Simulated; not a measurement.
# B4Yb2, PBE: a self-consistent calculation at fixed positions

Program: an electronic-structure code (development build), plane waves with its own PAW datasets. The cell is a known structure type with other elements put in, at an estimated volume. It was generated, and needn't be a real material.

## Input

Lengths are in Å, energies in eV and positions fractional. Keys for the starting density, mixing and convergence are left out.

```yaml
crystal:
  lattice:
    - [0.0, 3.52045865, 0.0]
    - [3.52045865, 0.0, 0.0]
    - [1.76022882, 1.76022882, -5.80094781]
  atoms:
    - { symbol: B, position: [0.4167, 0.4167, 0.1666] }
    - { symbol: B, position: [0.1667, 0.6667, 0.6666] }
    - { symbol: B, position: [0.3333, 0.8333, 0.3334] }
    - { symbol: B, position: [0.5833, 0.5833, 0.8334] }
    - { symbol: Yb, position: [0.0, 0.0, 0.0], spin: 1, spin_axis: [-0.88248, -0.40518, -0.23889] }
    - { symbol: Yb, position: [0.75, 0.25, 0.5], spin: 1, spin_axis: [-0.73155, 0.2473, 0.63536] }
kpoints:
  mp_grid: { grid: [5, 5, 3], shift: [0.5, 0.5, 0.5] }
magnetization:
  noncollinear: true
  spin_orbit: false
scf:
  occupations: { method: gaussian, width: 0.1384 }
hamiltonian:
  pseudopotentials: { kind: paw }
  xc: pbe
basis:
  ecutwfc: 420
```

## Result

- Free energy: -28214.9583 eV per cell, -4702.4931 eV per atom (its zero depends on the PAW datasets)
- Energy extrapolated to zero smearing: -28214.9186 eV per cell
- Valence electrons: 60
- k-points at the start of the run: 24
- Spin: spinor wavefunctions, with every site's spin moment under 0.01 μB

Electrons near each atom are the smooth valence density's integral over a sphere (radii in Å: B 1.15, Yb 1.40). The spheres may overlap, only waves up to 11 Å⁻¹ are summed, and the values aren't ionic charges.

| Atom | Electrons |
|---|---|
| B 1 | 2.82 |
| B 2 | 2.82 |
| B 3 | 2.82 |
| B 4 | 2.82 |
| Yb 5 | 22.29 |
| Yb 6 | 22.29 |

Long-wave Fourier components of the smooth valence density, as its integral over the cell times exp(-iG·r), in electrons:

| h k l | d, Å | Re | Im |
|---|---|---|---|
| 0 1 0 | 3.369 | 14.7 | -14.7 |
| 0 1 1 | 3.369 | 14.7 | 14.7 |
| 1 0 0 | 3.369 | 14.7 | 14.7 |
| 1 0 1 | 3.369 | 14.7 | -14.7 |
| 0 0 2 | 2.901 | 29.5 | 0.00 |
| 0 1 2 | 2.603 | 14.9 | -14.9 |
| 1 0 2 | 2.603 | 14.9 | 14.9 |
| 0 1 -1 | 2.603 | 14.9 | 14.9 |
| 1 0 -1 | 2.603 | 14.9 | -14.9 |
| 1 1 0 | 2.288 | 28.5 | 0.00 |
| 1 1 2 | 2.288 | 28.5 | 0.00 |
| 1 -1 1 | 2.288 | 28.5 | 0.00 |
| 1 -1 -1 | 2.288 | 28.5 | 0.00 |
| 0 1 3 | 1.937 | 12.1 | 12.1 |

This state isn't known to be the ground state.
